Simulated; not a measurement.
# Mn2Cs2C6O6, r2SCAN: a self-consistent calculation at fixed positions

Program: an electronic-structure code (development build), plane waves with its own PAW datasets. The cell is a known structure type with other elements put in, at an estimated volume. It was generated, and needn't be a real material.

## Input

Lengths are in Å, energies in eV and positions fractional. Keys for the starting density, mixing and convergence are left out.

```yaml
crystal:
  lattice:
    - [0.0, 5.242156, 5.242156]
    - [5.242156, 0.0, 5.242156]
    - [5.242156, 5.242156, 0.0]
  atoms:
    - { symbol: Mn, position: [0.0, 0.0, 0.0] }
    - { symbol: Mn, position: [0.5, 0.5, 0.5] }
    - { symbol: Cs, position: [0.25, 0.25, 0.25] }
    - { symbol: Cs, position: [0.75, 0.75, 0.75] }
    - { symbol: C, position: [0.68214, 0.31786, 0.31786] }
    - { symbol: C, position: [0.31786, 0.68214, 0.31786] }
    - { symbol: C, position: [0.31786, 0.68214, 0.68214] }
    - { symbol: C, position: [0.68214, 0.31786, 0.68214] }
    - { symbol: C, position: [0.31786, 0.31786, 0.68214] }
    - { symbol: C, position: [0.68214, 0.68214, 0.31786] }
    - { symbol: O, position: [0.79359, 0.20641, 0.20641] }
    - { symbol: O, position: [0.20641, 0.79359, 0.20641] }
    - { symbol: O, position: [0.20641, 0.79359, 0.79359] }
    - { symbol: O, position: [0.79359, 0.20641, 0.79359] }
    - { symbol: O, position: [0.20641, 0.20641, 0.79359] }
    - { symbol: O, position: [0.79359, 0.79359, 0.20641] }
kpoints:
  mp_grid: { grid: [3, 3, 3], shift: [0.0, 0.0, 0.0] }
magnetization:
  spin_polarized: false
scf:
  occupations: { method: fermi_dirac }
  lower_state_search: "off"
hamiltonian:
  pseudopotentials: { kind: paw }
  xc: r2scan
total_charge: -1
basis:
  ecutwfc: 500
```

## Result

- Free energy: -24080.0303 eV per cell, -1505.0019 eV per atom (its zero depends on the PAW datasets)
- Energy extrapolated to zero smearing: -24079.6732 eV per cell
- Valence electrons: 109
- k-points at the start of the run: 4
- Spin: not polarised

Electrons near each atom are the smooth valence density's integral over a sphere (radii in Å: Mn 1.40, Cs 1.40, C 1.06, O 0.95). The spheres may overlap, only waves up to 11 Å⁻¹ are summed, and the values aren't ionic charges.

| Atom | Electrons |
|---|---|
| Mn 1 | 14.36 |
| Mn 2 | 16.27 |
| Cs 3 | 6.69 |
| Cs 4 | 6.69 |
| C 5 | 4.85 |
| C 6 | 4.85 |
| C 7 | 4.85 |
| C 8 | 4.85 |
| C 9 | 4.85 |
| C 10 | 4.85 |
| O 11 | 6.07 |
| O 12 | 6.07 |
| O 13 | 6.07 |
| O 14 | 6.07 |
| O 15 | 6.07 |
| O 16 | 6.07 |

Long-wave Fourier components of the smooth valence density, as its integral over the cell times exp(-iG·r), in electrons:

| h k l | d, Å | Re | Im |
|---|---|---|---|
| 0 0 1 | 6.053 | 0.26 | 0.00 |
| 0 1 0 | 6.053 | 0.26 | 0.00 |
| 1 0 0 | 6.053 | 0.26 | 0.00 |
| 1 1 1 | 6.053 | 0.26 | 0.00 |
| 0 1 1 | 5.242 | 35.9 | 0.00 |
| 1 0 1 | 5.242 | 35.9 | 0.00 |
| 1 1 0 | 5.242 | 35.9 | 0.00 |
| 1 2 1 | 3.707 | 23.3 | 0.00 |
| 2 1 1 | 3.707 | 23.3 | 0.00 |
| 0 1 -1 | 3.707 | 23.3 | 0.00 |
| 1 0 -1 | 3.707 | 23.3 | 0.00 |
| 1 1 2 | 3.707 | 23.3 | 0.00 |
| 1 -1 0 | 3.707 | 23.3 | 0.00 |
| 0 1 2 | 3.161 | -1.10 | 0.00 |

This state isn't known to be the ground state.
